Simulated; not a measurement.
# Y4P8Cu4, r2SCAN: a self-consistent calculation at fixed positions

Program: an electronic-structure code (development build), plane waves with its own PAW datasets. The cell is disordered. It was generated, and needn't be a real material.

## Input

Lengths are in Å, energies in eV and positions fractional. Keys for the starting density, mixing and convergence are left out.

```yaml
crystal:
  lattice:
    - [6.558128, -0.466379, -1.130371]
    - [-0.480916, 7.04508, -0.139225]
    - [1.340406, 0.325444, 6.502428]
  atoms:
    - { symbol: "Y", position: [0.918621, 0.17234, 0.997757] }
    - { symbol: "Y", position: [0.552693, 0.507451, 0.544606] }
    - { symbol: "Y", position: [0.440641, 0.938117, 0.449392] }
    - { symbol: "Y", position: [0.097018, 0.271105, 0.445611] }
    - { symbol: P, position: [0.261703, 0.103555, 0.773901] }
    - { symbol: P, position: [0.731654, 0.841063, 0.733934] }
    - { symbol: P, position: [0.371098, 0.634295, 0.195962] }
    - { symbol: P, position: [0.837381, 0.792746, 0.130739] }
    - { symbol: Cu, position: [0.991727, 0.8334, 0.462487] }
    - { symbol: Cu, position: [0.66437, 0.469241, 0.117089] }
    - { symbol: Cu, position: [0.464317, 0.137435, 0.068156] }
    - { symbol: Cu, position: [0.302462, 0.425339, 0.917336] }
    - { symbol: P, position: [0.1842, 0.871913, 0.100143] }
    - { symbol: P, position: [0.889526, 0.578954, 0.831284] }
    - { symbol: P, position: [0.614923, 0.172119, 0.732849] }
    - { symbol: P, position: [0.186857, 0.775461, 0.769431] }
kpoints:
  mp_grid: { grid: [3, 3, 3], shift: [0.5, 0.0, 0.5] }
magnetization:
  spin_polarized: false
scf:
  occupations: { method: fermi_dirac, width: 0.0112 }
  lower_state_search: "off"
hamiltonian:
  pseudopotentials: { kind: paw }
  xc: r2scan
basis:
  ecutwfc: 500
```

## Result

- Free energy: -48038.9646 eV per cell, -3002.4353 eV per atom (its zero depends on the PAW datasets)
- Energy extrapolated to zero smearing: -48038.9627 eV per cell
- Valence electrons: 160
- k-points at the start of the run: 14
- Spin: not polarised

Electrons near each atom are the smooth valence density's integral over a sphere (radii in Å: Y 1.40, P 1.39, Cu 1.40). The spheres may overlap, only waves up to 11 Å⁻¹ are summed, and the values aren't ionic charges.

| Atom | Electrons |
|---|---|
| Y 1 | 8.94 |
| Y 2 | 8.88 |
| Y 3 | 9.00 |
| Y 4 | 8.79 |
| P 5 | 4.93 |
| P 6 | 4.60 |
| P 7 | 4.63 |
| P 8 | 4.56 |
| Cu 9 | 18.52 |
| Cu 10 | 18.61 |
| Cu 11 | 18.67 |
| Cu 12 | 18.51 |
| P 13 | 4.81 |
| P 14 | 4.66 |
| P 15 | 4.73 |
| P 16 | 4.79 |

Long-wave Fourier components of the smooth valence density, as its integral over the cell times exp(-iG·r), in electrons:

| h k l | d, Å | Re | Im |
|---|---|---|---|
| 0 1 0 | 6.998 | -4.75 | -9.58 |
| 0 0 1 | 6.643 | 20.4 | -7.42 |
| 1 0 0 | 6.608 | -14.5 | -7.29 |
| 1 -1 0 | 5.162 | 21.5 | -28.5 |
| 0 1 1 | 4.867 | -16.4 | -34.9 |
| 0 1 -1 | 4.771 | -19.8 | -29.3 |
| 1 0 1 | 4.761 | -14.4 | 4.02 |
| 1 0 -1 | 4.613 | -34.9 | -5.57 |
| 1 1 0 | 4.513 | 5.70 | 14.9 |
| 1 -1 1 | 4.096 | -20.6 | 0.87 |
| 1 -1 -1 | 4.057 | 12.9 | -4.60 |
| 1 1 1 | 3.794 | -15.5 | 1.31 |
| 1 1 -1 | 3.675 | 7.77 | 12.6 |
| 0 2 0 | 3.499 | 9.62 | 14.6 |

This state isn't known to be the ground state.
